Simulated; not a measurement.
# GdNi2Cu2, r2SCAN: a self-consistent calculation at fixed positions

Program: an electronic-structure code (development build), plane waves with its own PAW datasets. The cell is a known structure type with other elements put in, then strained and with its atoms displaced. It was generated, and needn't be a real material.

## Input

Lengths are in Å, energies in eV and positions fractional. Keys for the starting density, mixing and convergence are left out.

```yaml
crystal:
  lattice:
    - [-0.011251, 4.036912, 0.027189]
    - [4.014121, -0.011251, 0.050885]
    - [1.942792, 1.981496, -4.632497]
  atoms:
    - { symbol: Gd, position: [0.036202, 0.983627, 0.05484] }
    - { symbol: Ni, position: [0.760117, 0.280016, 0.438654] }
    - { symbol: Ni, position: [0.225102, 0.836911, 0.468373] }
    - { symbol: Cu, position: [0.397103, 0.410952, 0.280608] }
    - { symbol: Cu, position: [0.634321, 0.632572, 0.740562] }
kpoints:
  mp_grid: { grid: [5, 5, 4], shift: [0.0, 0.0, 0.0] }
magnetization:
  spin_polarized: true
scf:
  occupations: { method: tetrahedron }
hamiltonian:
  pseudopotentials: { kind: paw }
  xc: r2scan
basis:
  ecutwfc: 500
```

## Result

- Free energy: -34298.1503 eV per cell, -6859.6301 eV per atom (its zero depends on the PAW datasets)
- Valence electrons: 92
- k-points at the start of the run: 51
- Spin: collinear
- Total spin moment of the cell: about 7.3 μB

Electrons near each atom are the smooth valence density's integral over a sphere (radii in Å: Gd 1.40, Ni 1.38, Cu 1.40). The spheres may overlap, only waves up to 11 Å⁻¹ are summed, and the values aren't ionic charges. The spin moments are the program's own, from other spheres that don't overlap.

| Atom | Electrons | Spin moment, μB |
|---|---|---|
| Gd 1 | 15.81 | 6.96 |
| Ni 2 | 18.25 | -0.02 |
| Ni 3 | 18.01 | 0.00 |
| Cu 4 | 19.52 | 0.01 |
| Cu 5 | 18.68 | 0.00 |

Long-wave Fourier components of the smooth valence density, as its integral over the cell times exp(-iG·r), in electrons:

| h k l | d, Å | Re | Im |
|---|---|---|---|
| 0 0 1 | 4.670 | -21.6 | -13.6 |
| 1 0 0 | 3.724 | -8.02 | -0.28 |
| 0 1 0 | 3.721 | -7.03 | 2.70 |
| 1 0 1 | 3.687 | -8.42 | -3.75 |
| 0 1 1 | 3.654 | -13.0 | 1.12 |
| 1 -1 0 | 2.854 | 14.5 | -12.4 |
| 1 1 1 | 2.838 | 8.86 | -11.9 |
| 0 1 -1 | 2.491 | 25.4 | 3.70 |
| 1 0 -1 | 2.482 | 23.9 | 1.59 |
| 1 1 0 | 2.455 | 34.8 | -9.60 |
| 1 0 2 | 2.449 | 26.1 | -13.1 |
| 1 -1 1 | 2.445 | 22.7 | 10.3 |
| 0 1 2 | 2.430 | 38.1 | -9.02 |
| 1 -1 -1 | 2.426 | 26.2 | 2.30 |

This state isn't known to be the ground state.
